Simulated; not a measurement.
# Sm3Pd3Tl3, PBE: a self-consistent calculation at fixed positions

Program: an electronic-structure code (development build), plane waves with its own PAW datasets. The cell is strained, with displaced atoms. It was generated, and needn't be a real material.

## Input

Lengths are in Å, energies in eV and positions fractional. Keys for the starting density, mixing and convergence are left out.

```yaml
crystal:
  lattice:
    - [7.810691, -0.034582, 0.027508]
    - [-3.935294, 6.732316, -0.110351]
    - [0.013572, -0.055032, 3.872247]
  atoms:
    - { symbol: Sm, position: [0.616885, 0.034771, 0.483409] }
    - { symbol: Sm, position: [0.384071, 0.384091, 0.539792] }
    - { symbol: Sm, position: [0.969869, 0.592934, 0.47774] }
    - { symbol: Pd, position: [0.958013, 0.020478, 0.511297] }
    - { symbol: Tl, position: [0.185886, 0.987223, 0.909606] }
    - { symbol: Tl, position: [0.731932, 0.762981, 0.00502] }
    - { symbol: Tl, position: [0.97033, 0.235336, 0.98222] }
    - { symbol: Pd, position: [0.341844, 0.715826, 0.988999] }
    - { symbol: Pd, position: [0.624493, 0.299621, 0.066071] }
kpoints:
  mp_grid: { grid: [3, 3, 5], shift: [0.5, 0.5, 0.0] }
magnetization:
  spin_polarized: false
scf:
  occupations: { method: fermi_dirac }
  lower_state_search: "off"
hamiltonian:
  pseudopotentials: { kind: paw }
  xc: pbe
basis:
  ecutwfc: 420
```

## Result

- Free energy: -79973.9974 eV per cell, -8885.9997 eV per atom (its zero depends on the PAW datasets)
- Energy extrapolated to zero smearing: -79972.7891 eV per cell
- Valence electrons: 141
- k-points at the start of the run: 23
- Spin: not polarised

Electrons near each atom are the smooth valence density's integral over a sphere (radii in Å: Sm 1.40, Pd 1.40, Tl 1.40). The spheres may overlap, only waves up to 11 Å⁻¹ are summed, and the values aren't ionic charges.

| Atom | Electrons |
|---|---|
| Sm 1 | 13.89 |
| Sm 2 | 13.71 |
| Sm 3 | 13.69 |
| Pd 4 | 17.79 |
| Tl 5 | 11.53 |
| Tl 6 | 11.49 |
| Tl 7 | 11.64 |
| Pd 8 | 17.21 |
| Pd 9 | 17.37 |

Long-wave Fourier components of the smooth valence density, as its integral over the cell times exp(-iG·r), in electrons:

| h k l | d, Å | Re | Im |
|---|---|---|---|
| 1 -1 0 | 6.777 | 1.66 | 3.24 |
| 1 0 0 | 6.726 | 2.46 | 7.68 |
| 0 1 0 | 6.713 | 12.6 | -5.33 |
| 2 -1 0 | 3.905 | 15.2 | 0.30 |
| 1 -2 0 | 3.898 | 17.0 | 15.9 |
| 0 0 1 | 3.871 | 5.77 | 1.78 |
| 1 1 0 | 3.868 | 21.6 | 10.3 |
| 0 1 -1 | 3.396 | -2.74 | 1.73 |
| 1 -1 1 | 3.391 | -14.0 | 6.53 |
| 2 -2 0 | 3.388 | 9.43 | 4.66 |
| 1 0 -1 | 3.367 | -24.0 | -8.87 |
| 2 0 0 | 3.363 | 11.1 | 4.30 |
| 0 2 0 | 3.356 | -3.73 | -3.42 |
| 1 0 1 | 3.343 | -2.91 | -0.45 |

This state isn't known to be the ground state.
